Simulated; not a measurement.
# GeLiAl, PBE: a self-consistent calculation at fixed positions

Program: an electronic-structure code (development build), plane waves with its own PAW datasets. The cell matches entry 2014790 of the Crystallography Open Database, at 1.023 times its volume per atom.

## Input

Lengths are in Å, energies in eV and positions fractional. Keys for the starting density, mixing and convergence are left out.

```yaml
crystal:
  lattice:
    - [0.0, 3.011588, 3.011588]
    - [3.011588, 0.0, 3.011588]
    - [3.011588, 3.011588, 0.0]
  atoms:
    - { symbol: Ge, position: [0.5, 0.5, 0.5] }
    - { symbol: Li, position: [0.75, 0.75, 0.75] }
    - { symbol: Al, position: [0.25, 0.25, 0.25] }
kpoints:
  mp_grid: { grid: [5, 5, 5], shift: [0.0, 0.0, 0.0] }
magnetization:
  spin_polarized: false
scf:
  occupations: { method: methfessel_paxton, width: 0.0436 }
  lower_state_search: "off"
hamiltonian:
  pseudopotentials: { kind: paw }
  xc: pbe
basis:
  ecutwfc: 420
```

## Result

- Free energy: -5038.0084 eV per cell, -1679.3361 eV per atom (its zero depends on the PAW datasets)
- Energy extrapolated to zero smearing: -5038.0084 eV per cell
- Valence electrons: 20
- k-points at the start of the run: 10
- Spin: not polarised

Electrons near each atom are the smooth valence density's integral over a sphere (radii in Å: Ge 1.40, Li 1.40, Al 1.40). The spheres may overlap, only waves up to 11 Å⁻¹ are summed, and the values aren't ionic charges.

| Atom | Electrons |
|---|---|
| Ge 1 | 13.18 |
| Li 2 | 2.90 |
| Al 3 | 2.07 |

Long-wave Fourier components of the smooth valence density, as its integral over the cell times exp(-iG·r), in electrons:

| h k l | d, Å | Re | Im |
|---|---|---|---|
| 0 0 1 | 3.478 | -10.6 | 1.18 |
| 0 1 0 | 3.478 | -10.6 | 1.18 |
| 1 0 0 | 3.478 | -10.6 | 1.18 |
| 1 1 1 | 3.478 | -10.6 | -1.18 |
| 0 1 1 | 3.012 | 7.41 | 0.00 |
| 1 0 1 | 3.012 | 7.41 | 0.00 |
| 1 1 0 | 3.012 | 7.41 | 0.00 |
| 1 2 1 | 2.130 | 9.06 | 0.00 |
| 2 1 1 | 2.130 | 9.06 | 0.00 |
| 0 1 -1 | 2.130 | 9.06 | 0.00 |
| 1 0 -1 | 2.130 | 9.06 | 0.00 |
| 1 1 2 | 2.130 | 9.06 | 0.00 |
| 1 -1 0 | 2.130 | 9.06 | 0.00 |
| 0 1 2 | 1.816 | -6.62 | -1.59 |

This state isn't known to be the ground state.
